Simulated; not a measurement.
# F10Na2V4, PBE: a self-consistent calculation at fixed positions

Program: an electronic-structure code (development build), plane waves with its own PAW datasets. The cell is a known structure type with other elements put in, then strained and with its atoms displaced. It was generated, and needn't be a real material.

## Input

Lengths are in Å, energies in eV and positions fractional. Keys for the starting density, mixing and convergence are left out.

```yaml
crystal:
  lattice:
    - [12.213001, -0.150522, -0.286906]
    - [-0.048162, 3.779935, 0.080337]
    - [-0.118965, 0.10411, 4.911909]
  atoms:
    - { symbol: F, position: [0.260313, 0.260395, 0.998464] }
    - { symbol: F, position: [0.752497, 0.719554, 0.005353] }
    - { symbol: F, position: [0.937835, 0.269924, 0.017001] }
    - { symbol: F, position: [0.563786, 0.252479, 0.010439] }
    - { symbol: F, position: [0.425403, 0.72661, 0.95651] }
    - { symbol: F, position: [0.071591, 0.747559, 0.955978] }
    - { symbol: Na, position: [0.76114, 0.222017, 0.382245] }
    - { symbol: Na, position: [0.251117, 0.759704, 0.633616] }
    - { symbol: V, position: [0.095047, 0.234292, 0.121264] }
    - { symbol: V, position: [0.403162, 0.265644, 0.149603] }
    - { symbol: V, position: [0.59877, 0.778377, 0.867924] }
    - { symbol: V, position: [0.926078, 0.749018, 0.934444] }
    - { symbol: F, position: [0.120782, 0.268453, 0.468585] }
    - { symbol: F, position: [0.377922, 0.239952, 0.462804] }
    - { symbol: F, position: [0.605166, 0.773154, 0.541828] }
    - { symbol: F, position: [0.886531, 0.720487, 0.565895] }
kpoints:
  mp_grid: { grid: [2, 5, 4], shift: [0.0, 0.0, 0.0] }
magnetization:
  spin_polarized: false
scf:
  occupations: { method: fermi_dirac }
  lower_state_search: "off"
hamiltonian:
  pseudopotentials: { kind: paw }
  xc: pbe
basis:
  ecutwfc: 420
```

## Result

- Free energy: -22706.1859 eV per cell, -1419.1366 eV per atom (its zero depends on the PAW datasets)
- Energy extrapolated to zero smearing: -22705.7317 eV per cell
- Valence electrons: 140
- k-points at the start of the run: 22
- Spin: not polarised

Electrons near each atom are the smooth valence density's integral over a sphere (radii in Å: F 0.96, Na 1.40, V 1.40). The spheres may overlap, only waves up to 11 Å⁻¹ are summed, and the values aren't ionic charges.

| Atom | Electrons |
|---|---|
| F 1 | 6.75 |
| F 2 | 6.72 |
| F 3 | 6.83 |
| F 4 | 6.74 |
| F 5 | 6.74 |
| F 6 | 6.83 |
| Na 7 | 8.16 |
| Na 8 | 8.19 |
| V 9 | 12.97 |
| V 10 | 13.79 |
| V 11 | 13.44 |
| V 12 | 13.31 |
| F 13 | 6.77 |
| F 14 | 6.88 |
| F 15 | 6.85 |
| F 16 | 6.71 |

Long-wave Fourier components of the smooth valence density, as its integral over the cell times exp(-iG·r), in electrons:

| h k l | d, Å | Re | Im |
|---|---|---|---|
| 1 0 0 | 12.200 | 1.23 | -2.90 |
| 2 0 0 | 6.100 | 9.78 | 1.02 |
| 0 0 1 | 4.905 | 33.3 | 0.35 |
| 1 0 -1 | 4.626 | 10.4 | 2.01 |
| 1 0 1 | 4.479 | -3.17 | -0.88 |
| 3 0 0 | 4.067 | 4.18 | 0.93 |
| 2 0 -1 | 3.913 | 17.8 | -0.71 |
| 0 1 0 | 3.777 | -0.56 | 0.04 |
| 2 0 1 | 3.738 | 27.1 | 1.03 |
| 1 -1 0 | 3.632 | 21.6 | 0.52 |
| 1 1 0 | 3.584 | -25.3 | 1.80 |
| 2 -1 0 | 3.245 | -2.82 | -7.30 |
| 3 0 -1 | 3.205 | 39.2 | -1.00 |
| 2 1 0 | 3.178 | 1.35 | -2.57 |

This state isn't known to be the ground state.
